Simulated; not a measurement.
# Cs2Zr2Cu2Se6, PBE: a self-consistent calculation at fixed positions

Program: an electronic-structure code (development build), plane waves with its own PAW datasets. The cell is a slab in vacuum. It was generated, and needn't be a real material.

## Input

Lengths are in Å, energies in eV and positions fractional. Keys for the starting density, mixing and convergence are left out.

```yaml
crystal:
  lattice:
    - [4.087641, 0.0, 0.0]
    - [1.959409, 7.553015, 0.0]
    - [0.0, 0.0, 22.831677]
  atoms:
    - { symbol: Cs, position: [0.714182, 0.561155, 0.264664] }
    - { symbol: Cs, position: [0.239164, 0.49281, 0.046417] }
    - { symbol: Zr, position: [0.947194, 0.064337, 0.381152] }
    - { symbol: Zr, position: [0.996334, 0.030843, 0.157274] }
    - { symbol: Cu, position: [0.442996, 0.130862, 0.265886] }
    - { symbol: Cu, position: [0.544275, 0.939155, 0.044538] }
    - { symbol: Se, position: [0.363277, 0.296857, 0.355816] }
    - { symbol: Se, position: [0.606109, 0.79899, 0.135736] }
    - { symbol: Se, position: [0.569038, 0.848748, 0.402534] }
    - { symbol: Se, position: [0.35494, 0.266191, 0.177302] }
    - { symbol: Se, position: [0.024927, 0.934042, 0.267397] }
    - { symbol: Se, position: [0.931832, 0.128739, 0.042966] }
kpoints:
  mp_grid: { grid: [5, 3, 1], shift: [0.0, 0.0, 0.0] }
magnetization:
  spin_polarized: false
scf:
  occupations: { method: fermi_dirac }
  lower_state_search: "off"
hamiltonian:
  pseudopotentials: { kind: paw }
  xc: pbe
basis:
  ecutwfc: 420
```

## Result

- Free energy: -65785.1209 eV per cell, -5482.0934 eV per atom (its zero depends on the PAW datasets)
- Energy extrapolated to zero smearing: -65785.1136 eV per cell
- Valence electrons: 176
- k-points at the start of the run: 8
- Spin: not polarised

Electrons near each atom are the smooth valence density's integral over a sphere (radii in Å: Cs 1.40, Zr 1.40, Cu 1.40, Se 1.40). The spheres may overlap, only waves up to 11 Å⁻¹ are summed, and the values aren't ionic charges.

| Atom | Electrons |
|---|---|
| Cs 1 | 6.72 |
| Cs 2 | 6.69 |
| Zr 3 | 9.84 |
| Zr 4 | 9.92 |
| Cu 5 | 18.70 |
| Cu 6 | 18.45 |
| Se 7 | 15.10 |
| Se 8 | 15.16 |
| Se 9 | 15.05 |
| Se 10 | 15.18 |
| Se 11 | 15.18 |
| Se 12 | 15.09 |

Long-wave Fourier components of the smooth valence density, as its integral over the cell times exp(-iG·r), in electrons:

| h k l | d, Å | Re | Im |
|---|---|---|---|
| 0 0 1 | 22.832 | 29.9 | -121 |
| 0 0 2 | 11.416 | -19.1 | -11.0 |
| 0 0 3 | 7.611 | 25.9 | -27.4 |
| 0 1 0 | 7.553 | 66.3 | -17.7 |
| 0 1 1 | 7.171 | -3.07 | -43.2 |
| 0 1 -1 | 7.171 | 30.5 | 42.2 |
| 0 1 2 | 6.299 | 4.95 | 10.4 |
| 0 1 -2 | 6.299 | -6.05 | 20.9 |
| 0 0 4 | 5.708 | -5.08 | -21.0 |
| 0 1 3 | 5.361 | 26.8 | -24.8 |
| 0 1 -3 | 5.361 | -2.05 | 1.69 |
| 0 0 5 | 4.566 | 18.0 | -19.9 |
| 0 1 4 | 4.554 | -0.14 | -19.5 |
| 0 1 -4 | 4.554 | 13.3 | 3.30 |

This state isn't known to be the ground state.
